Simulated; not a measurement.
# Sc6Ge6Ru4, r2SCAN: a self-consistent calculation at fixed positions

Program: an electronic-structure code (development build), plane waves with its own PAW datasets. The cell is a known structure type with other elements put in, then strained and with its atoms displaced. It was generated, and needn't be a real material.

## Input

Lengths are in Å, energies in eV and positions fractional. Keys for the starting density, mixing and convergence are left out.

```yaml
crystal:
  lattice:
    - [4.128191, -0.003849, -0.055231]
    - [2.068781, -5.04939, -0.016668]
    - [0.179357, 0.029199, -13.414996]
  atoms:
    - { symbol: Sc, position: [0.112384, 0.744619, 0.74401] }
    - { symbol: Sc, position: [0.90028, 0.209346, 0.250398] }
    - { symbol: Ge, position: [0.811136, 0.296544, 0.750662] }
    - { symbol: Ge, position: [0.168235, 0.678182, 0.250113] }
    - { symbol: Ge, position: [0.134503, 0.78828, 0.959996] }
    - { symbol: Ge, position: [0.825955, 0.214504, 0.455555] }
    - { symbol: Ge, position: [0.861456, 0.217777, 0.039603] }
    - { symbol: Ge, position: [0.131763, 0.716332, 0.545857] }
    - { symbol: Sc, position: [0.37872, 0.191457, 0.89043] }
    - { symbol: Sc, position: [0.546, 0.806654, 0.380755] }
    - { symbol: Sc, position: [0.614561, 0.830514, 0.103397] }
    - { symbol: Sc, position: [0.446787, 0.202986, 0.605406] }
    - { symbol: Ru, position: [0.739912, 0.581767, 0.896704] }
    - { symbol: Ru, position: [0.278046, 0.429581, 0.399827] }
    - { symbol: Ru, position: [0.343002, 0.404902, 0.106403] }
    - { symbol: Ru, position: [0.739725, 0.580634, 0.596746] }
kpoints:
  mp_grid: { grid: [5, 4, 2], shift: [0.0, 0.0, 0.5] }
magnetization:
  spin_polarized: false
scf:
  occupations: { method: gaussian, width: 0.2352 }
  lower_state_search: "off"
hamiltonian:
  pseudopotentials: { kind: paw }
  xc: r2scan
basis:
  ecutwfc: 500
```

## Result

- Free energy: -62232.5891 eV per cell, -3889.5368 eV per atom (its zero depends on the PAW datasets)
- Energy extrapolated to zero smearing: -62232.4376 eV per cell
- Valence electrons: 214
- k-points at the start of the run: 20
- Spin: not polarised

Electrons near each atom are the smooth valence density's integral over a sphere (radii in Å: Sc 1.40, Ge 1.40, Ru 1.40). The spheres may overlap, only waves up to 11 Å⁻¹ are summed, and the values aren't ionic charges.

| Atom | Electrons |
|---|---|
| Sc 1 | 9.52 |
| Sc 2 | 9.53 |
| Ge 3 | 13.31 |
| Ge 4 | 13.47 |
| Ge 5 | 13.38 |
| Ge 6 | 13.41 |
| Ge 7 | 13.61 |
| Ge 8 | 13.78 |
| Sc 9 | 9.55 |
| Sc 10 | 9.58 |
| Sc 11 | 9.52 |
| Sc 12 | 9.67 |
| Ru 13 | 15.38 |
| Ru 14 | 15.53 |
| Ru 15 | 15.50 |
| Ru 16 | 15.62 |

Long-wave Fourier components of the smooth valence density, as its integral over the cell times exp(-iG·r), in electrons:

| h k l | d, Å | Re | Im |
|---|---|---|---|
| 0 0 1 | 13.411 | -0.37 | -0.75 |
| 0 0 2 | 6.706 | 23.3 | -0.20 |
| 0 1 0 | 5.047 | -34.8 | -1.36 |
| 0 1 -1 | 4.731 | 9.98 | 1.41 |
| 0 1 1 | 4.717 | 5.59 | -4.24 |
| 0 0 3 | 4.470 | 1.24 | 1.58 |
| 0 1 -2 | 4.041 | 1.80 | -1.67 |
| 0 1 2 | 4.024 | 0.23 | 1.32 |
| 1 1 0 | 3.823 | 25.4 | 12.0 |
| 1 0 0 | 3.817 | 12.6 | 3.52 |
| 1 1 1 | 3.699 | 14.6 | -9.44 |
| 1 0 1 | 3.697 | -17.8 | 4.41 |
| 1 1 -1 | 3.654 | -13.4 | -2.18 |
| 1 0 -1 | 3.646 | 18.8 | -3.49 |

This state isn't known to be the ground state.
